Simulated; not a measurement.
# Mg4Li4N4Pb2Cl2F2, PBE: a self-consistent calculation at fixed positions

Program: an electronic-structure code (development build), plane waves with its own PAW datasets. The cell is a stack of two films. It was generated, and needn't be a real material.

## Input

Lengths are in Å, energies in eV and positions fractional. Keys for the starting density, mixing and convergence are left out.

```yaml
crystal:
  lattice:
    - [4.47804, -0.021028, 0.026253]
    - [0.017546, -3.768496, 0.006288]
    - [0.085381, -0.024509, 14.519776]
  atoms:
    - { symbol: Mg, position: [0.737278, 0.843556, 0.434155] }
    - { symbol: Mg, position: [0.257155, 0.279273, 0.041994] }
    - { symbol: Mg, position: [0.23837, 0.851932, 0.193786] }
    - { symbol: Mg, position: [0.697512, 0.34288, 0.304909] }
    - { symbol: Li, position: [0.257264, 0.871285, 0.409285] }
    - { symbol: Li, position: [0.806464, 0.40585, 0.081174] }
    - { symbol: Li, position: [0.709197, 0.851964, 0.157731] }
    - { symbol: Li, position: [0.191018, 0.300483, 0.311576] }
    - { symbol: "N", position: [0.985608, 0.829132, 0.06338] }
    - { symbol: "N", position: [0.506091, 0.345996, 0.426894] }
    - { symbol: "N", position: [0.96617, 0.928858, 0.320113] }
    - { symbol: "N", position: [0.433814, 0.383975, 0.178033] }
    - { symbol: Pb, position: [0.645549, 0.546338, 0.568106] }
    - { symbol: Pb, position: [0.096417, 0.037206, 0.841554] }
    - { symbol: Cl, position: [0.622331, 0.556563, 0.782992] }
    - { symbol: Cl, position: [0.142853, 0.044105, 0.648005] }
    - { symbol: F, position: [0.650116, 0.09073, 0.9226] }
    - { symbol: F, position: [0.144173, 0.503515, 0.950855] }
kpoints:
  mp_grid: { grid: [4, 5, 2], shift: [0.5, 0.5, 0.0] }
magnetization:
  spin_polarized: false
scf:
  occupations: { method: fermi_dirac }
  lower_state_search: "off"
hamiltonian:
  pseudopotentials: { kind: paw }
  xc: pbe
basis:
  ecutwfc: 420
```

## Result

- Free energy: -37640.2432 eV per cell, -2091.1246 eV per atom (its zero depends on the PAW datasets)
- Energy extrapolated to zero smearing: -37640.1496 eV per cell
- Valence electrons: 128
- k-points at the start of the run: 20
- Spin: not polarised

Electrons near each atom are the smooth valence density's integral over a sphere (radii in Å: Mg 1.40, Li 1.40, N 1.02, Pb 1.40, Cl 1.28, F 0.96). The spheres may overlap, only waves up to 11 Å⁻¹ are summed, and the values aren't ionic charges.

| Atom | Electrons |
|---|---|
| Mg 1 | 9.93 |
| Mg 2 | 10.33 |
| Mg 3 | 9.64 |
| Mg 4 | 9.79 |
| Li 5 | 3.59 |
| Li 6 | 3.63 |
| Li 7 | 3.63 |
| Li 8 | 3.99 |
| N 9 | 4.75 |
| N 10 | 4.87 |
| N 11 | 4.95 |
| N 12 | 4.84 |
| Pb 13 | 12.04 |
| Pb 14 | 11.83 |
| Cl 15 | 6.20 |
| Cl 16 | 6.17 |
| F 17 | 6.67 |
| F 18 | 6.80 |

Long-wave Fourier components of the smooth valence density, as its integral over the cell times exp(-iG·r), in electrons:

| h k l | d, Å | Re | Im |
|---|---|---|---|
| 0 0 1 | 14.519 | 6.55 | -11.6 |
| 0 0 2 | 7.260 | 4.61 | 9.85 |
| 0 0 3 | 4.840 | -2.77 | 4.51 |
| 1 0 0 | 4.478 | -0.12 | 1.37 |
| 1 0 1 | 4.293 | 13.7 | -19.0 |
| 1 0 -1 | 4.265 | 13.3 | -27.3 |
| 1 0 2 | 3.831 | -12.8 | 8.29 |
| 1 0 -2 | 3.791 | 7.76 | 0.32 |
| 0 1 0 | 3.768 | 3.22 | -4.40 |
| 0 1 1 | 3.650 | 5.46 | -8.97 |
| 0 1 -1 | 3.645 | 3.91 | -11.4 |
| 0 0 4 | 3.630 | -8.95 | -4.91 |
| 0 1 2 | 3.349 | -1.19 | 9.52 |
| 0 1 -2 | 3.340 | -13.7 | -10.4 |

This state isn't known to be the ground state.
